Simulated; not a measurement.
# BaTiFeMoO6, r2SCAN: a self-consistent calculation at fixed positions

Program: an electronic-structure code (development build), plane waves with its own PAW datasets. The cell is a crystal's, with a point defect. It was generated, and needn't be a real material.

## Input

Lengths are in Å, energies in eV and positions fractional. Keys for the starting density, mixing and convergence are left out.

```yaml
crystal:
  lattice:
    - [-0.01119, 3.931007, 3.861442]
    - [3.920447, -0.036642, 3.886894]
    - [3.892628, 3.92864, -0.008823]
  atoms:
    - { symbol: Ba, position: [0.271997, 0.231828, 0.233073] }
    - { symbol: Ti, position: [0.746212, 0.73459, 0.74298] }
    - { symbol: Fe, position: [0.491346, 0.500894, 0.501371] }
    - { symbol: Mo, position: [0.994175, 0.9946, 0.017273] }
    - { symbol: O, position: [0.768156, 0.242103, 0.22266] }
    - { symbol: O, position: [0.252087, 0.749224, 0.23971] }
    - { symbol: O, position: [0.23058, 0.76495, 0.749078] }
    - { symbol: O, position: [0.746033, 0.230504, 0.767073] }
    - { symbol: O, position: [0.237592, 0.224982, 0.77329] }
    - { symbol: O, position: [0.746878, 0.770305, 0.258916] }
kpoints:
  mp_grid: { grid: [4, 4, 4], shift: [0.5, 0.0, 0.5] }
magnetization:
  spin_polarized: false
scf:
  occupations: { method: fermi_dirac }
  lower_state_search: "off"
hamiltonian:
  pseudopotentials: { kind: paw }
  xc: r2scan
total_charge: -1
basis:
  ecutwfc: 500
```

## Result

- Free energy: -21322.9644 eV per cell, -2132.2964 eV per atom (its zero depends on the PAW datasets)
- Energy extrapolated to zero smearing: -21322.8591 eV per cell
- Valence electrons: 89
- k-points at the start of the run: 32
- Spin: not polarised

Electrons near each atom are the smooth valence density's integral over a sphere (radii in Å: Ba 1.40, Ti 1.40, Fe 1.40, Mo 1.40, O 0.95). The spheres may overlap, only waves up to 11 Å⁻¹ are summed, and the values aren't ionic charges.

| Atom | Electrons |
|---|---|
| Ba 1 | 7.54 |
| Ti 2 | 10.44 |
| Fe 3 | 16.11 |
| Mo 4 | 14.54 |
| O 5 | 5.87 |
| O 6 | 5.81 |
| O 7 | 5.78 |
| O 8 | 5.77 |
| O 9 | 5.84 |
| O 10 | 5.85 |

Long-wave Fourier components of the smooth valence density, as its integral over the cell times exp(-iG·r), in electrons:

| h k l | d, Å | Re | Im |
|---|---|---|---|
| 0 1 0 | 4.552 | -0.50 | 3.68 |
| 1 0 0 | 4.513 | -2.89 | 2.91 |
| 0 0 1 | 4.510 | -0.78 | 2.34 |
| 1 1 1 | 4.496 | -0.36 | -4.02 |
| 1 0 1 | 3.948 | 18.7 | 0.05 |
| 0 1 1 | 3.912 | 19.0 | -4.36 |
| 1 1 0 | 3.878 | 18.9 | 0.25 |
| 1 -1 0 | 2.793 | 19.2 | 0.01 |
| 0 1 -1 | 2.779 | 19.3 | -1.25 |
| 1 1 2 | 2.765 | 18.8 | -1.49 |
| 1 2 1 | 2.760 | 19.0 | 3.42 |
| 2 1 1 | 2.755 | 18.8 | 2.24 |
| 1 0 -1 | 2.748 | 18.9 | 0.52 |
| 1 -1 1 | 2.388 | -3.16 | 3.07 |

This state isn't known to be the ground state.
